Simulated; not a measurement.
# Sb4Mo2, HSE06: a self-consistent calculation at fixed positions

Program: an electronic-structure code (development build), plane waves with its own PAW datasets. The cell is a known structure type with other elements put in, then strained and with its atoms displaced. It was generated, and needn't be a real material.

## Input

Lengths are in Å, energies in eV and positions fractional. Keys for the starting density, mixing and convergence are left out.

```yaml
crystal:
  lattice:
    - [6.369763, -0.022429, 0.023494]
    - [-0.022429, 6.435758, 0.023112]
    - [0.013637, 0.013415, 3.779156]
  atoms:
    - { symbol: Sb, position: [0.307781, 0.313856, 0.97128] }
    - { symbol: Sb, position: [0.134669, 0.798185, 0.538009] }
    - { symbol: Sb, position: [0.696487, 0.655996, 0.033119] }
    - { symbol: Sb, position: [0.849398, 0.205458, 0.554929] }
    - { symbol: Mo, position: [0.0327, 0.038205, 0.014252] }
    - { symbol: Mo, position: [0.521912, 0.510923, 0.531088] }
kpoints:
  mp_grid: { grid: [2, 2, 3], shift: [0, 0, 0] }
magnetization:
  spin_polarized: false
scf:
  occupations: { method: fermi_dirac }
hamiltonian:
  pseudopotentials: { kind: paw }
  xc: hse06
basis:
  ecutwfc: 420
```

## Result

The hybrid ran on the mesh above. Its free energy and density were then corrected to a 3×3×5 mesh, by adding the change that a PBE run showed between the two meshes.

- Free energy: -35865.4935 eV per cell, -5977.5822 eV per atom (its zero depends on the PAW datasets)
- Valence electrons: 88
- k-points at the start of the run: 8
- Spin: not polarised

Electrons near each atom are the smooth valence density's integral over a sphere (radii in Å: Sb 1.40, Mo 1.40). The spheres may overlap, only waves up to 11 Å⁻¹ are summed, and the values aren't ionic charges.

| Atom | Electrons |
|---|---|
| Sb 1 | 13.30 |
| Sb 2 | 13.22 |
| Sb 3 | 13.42 |
| Sb 4 | 13.33 |
| Mo 5 | 13.20 |
| Mo 6 | 13.06 |

Long-wave Fourier components of the smooth valence density, as its integral over the cell times exp(-iG·r), in electrons:

| h k l | d, Å | Re | Im |
|---|---|---|---|
| 0 1 0 | 6.436 | -5.14 | -3.34 |
| 1 0 0 | 6.370 | 7.10 | 0.12 |
| 1 -1 0 | 4.543 | 30.9 | -3.64 |
| 1 1 0 | 4.511 | 26.1 | -7.27 |
| 0 0 1 | 3.779 | 0.73 | 6.78 |
| 0 1 1 | 3.269 | 6.33 | -4.04 |
| 1 0 1 | 3.261 | 0.98 | -2.15 |
| 0 1 -1 | 3.248 | -1.38 | -3.28 |
| 1 0 -1 | 3.240 | -3.31 | -4.19 |
| 0 2 0 | 3.218 | -10.2 | -6.57 |
| 2 0 0 | 3.185 | -2.98 | -5.63 |
| 1 1 1 | 2.912 | -29.1 | 2.09 |
| 1 -1 1 | 2.905 | 25.1 | -2.29 |
| 1 -1 -1 | 2.905 | 26.9 | 1.96 |

This state isn't known to be the ground state.
